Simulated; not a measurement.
# H8Hf4, r2SCAN: a self-consistent calculation at fixed positions

Program: an electronic-structure code (development build), plane waves with its own PAW datasets. The cell is a slab in vacuum. It was generated, and needn't be a real material.

## Input

Lengths are in Å, energies in eV and positions fractional. Keys for the starting density, mixing and convergence are left out.

```yaml
crystal:
  lattice:
    - [3.252146, 0.0, 0.0]
    - [-1.429669, 2.927367, 0.0]
    - [0.0, 0.0, 21.162007]
  atoms:
    - { symbol: H, position: [0.553785, 0.462198, 0.097222] }
    - { symbol: H, position: [0.940277, 0.078114, 0.221023] }
    - { symbol: H, position: [0.315005, 0.676036, 0.351285] }
    - { symbol: H, position: [0.718316, 0.302201, 0.478619] }
    - { symbol: H, position: [0.842806, 0.152352, 0.033818] }
    - { symbol: H, position: [0.236716, 0.761267, 0.1601] }
    - { symbol: H, position: [0.633838, 0.388319, 0.286213] }
    - { symbol: H, position: [0.004281, 0.982841, 0.414049] }
    - { symbol: Hf, position: [0.192545, 0.803548, 0.065163] }
    - { symbol: Hf, position: [0.569707, 0.413386, 0.190139] }
    - { symbol: Hf, position: [0.967023, 0.01789, 0.316739] }
    - { symbol: Hf, position: [0.351826, 0.623394, 0.444435] }
kpoints:
  mp_grid: { grid: [6, 6, 1], shift: [0.5, 0.5, 0.0] }
magnetization:
  spin_polarized: false
scf:
  occupations: { method: fermi_dirac }
  lower_state_search: "off"
hamiltonian:
  pseudopotentials: { kind: paw }
  xc: r2scan
basis:
  ecutwfc: 500
```

## Result

- Free energy: -63064.4375 eV per cell, -5255.3698 eV per atom (its zero depends on the PAW datasets)
- Energy extrapolated to zero smearing: -63064.3732 eV per cell
- Valence electrons: 112
- k-points at the start of the run: 18
- Spin: not polarised

Electrons near each atom are the smooth valence density's integral over a sphere (radii in Å: H 0.66, Hf 1.40). The spheres may overlap, only waves up to 11 Å⁻¹ are summed, and the values aren't ionic charges.

| Atom | Electrons |
|---|---|
| H 1 | 0.77 |
| H 2 | 0.77 |
| H 3 | 0.76 |
| H 4 | 0.72 |
| H 5 | 0.72 |
| H 6 | 0.77 |
| H 7 | 0.77 |
| H 8 | 0.76 |
| Hf 9 | 24.06 |
| Hf 10 | 24.21 |
| Hf 11 | 24.16 |
| Hf 12 | 24.05 |

Long-wave Fourier components of the smooth valence density, as its integral over the cell times exp(-iG·r), in electrons:

| h k l | d, Å | Re | Im |
|---|---|---|---|
| 0 0 1 | 21.162 | -1.75 | -71.5 |
| 0 0 2 | 10.581 | 1.38 | -0.74 |
| 0 0 3 | 7.054 | -3.02 | -27.2 |
| 0 0 4 | 5.290 | 1.50 | -0.17 |
| 0 0 5 | 4.232 | -4.23 | -23.2 |
| 0 0 6 | 3.527 | 3.20 | 0.80 |
| 0 0 7 | 3.023 | -8.58 | -49.0 |
| 0 1 0 | 2.927 | -4.16 | 16.3 |
| 1 0 0 | 2.922 | -2.64 | -17.8 |
| 0 1 1 | 2.900 | 4.70 | 1.12 |
| 0 1 -1 | 2.900 | 3.55 | 0.87 |
| 1 0 1 | 2.895 | 1.19 | -0.34 |
| 1 0 -1 | 2.895 | 3.37 | -0.66 |
| 0 1 2 | 2.821 | -6.45 | 36.6 |

This state isn't known to be the ground state.
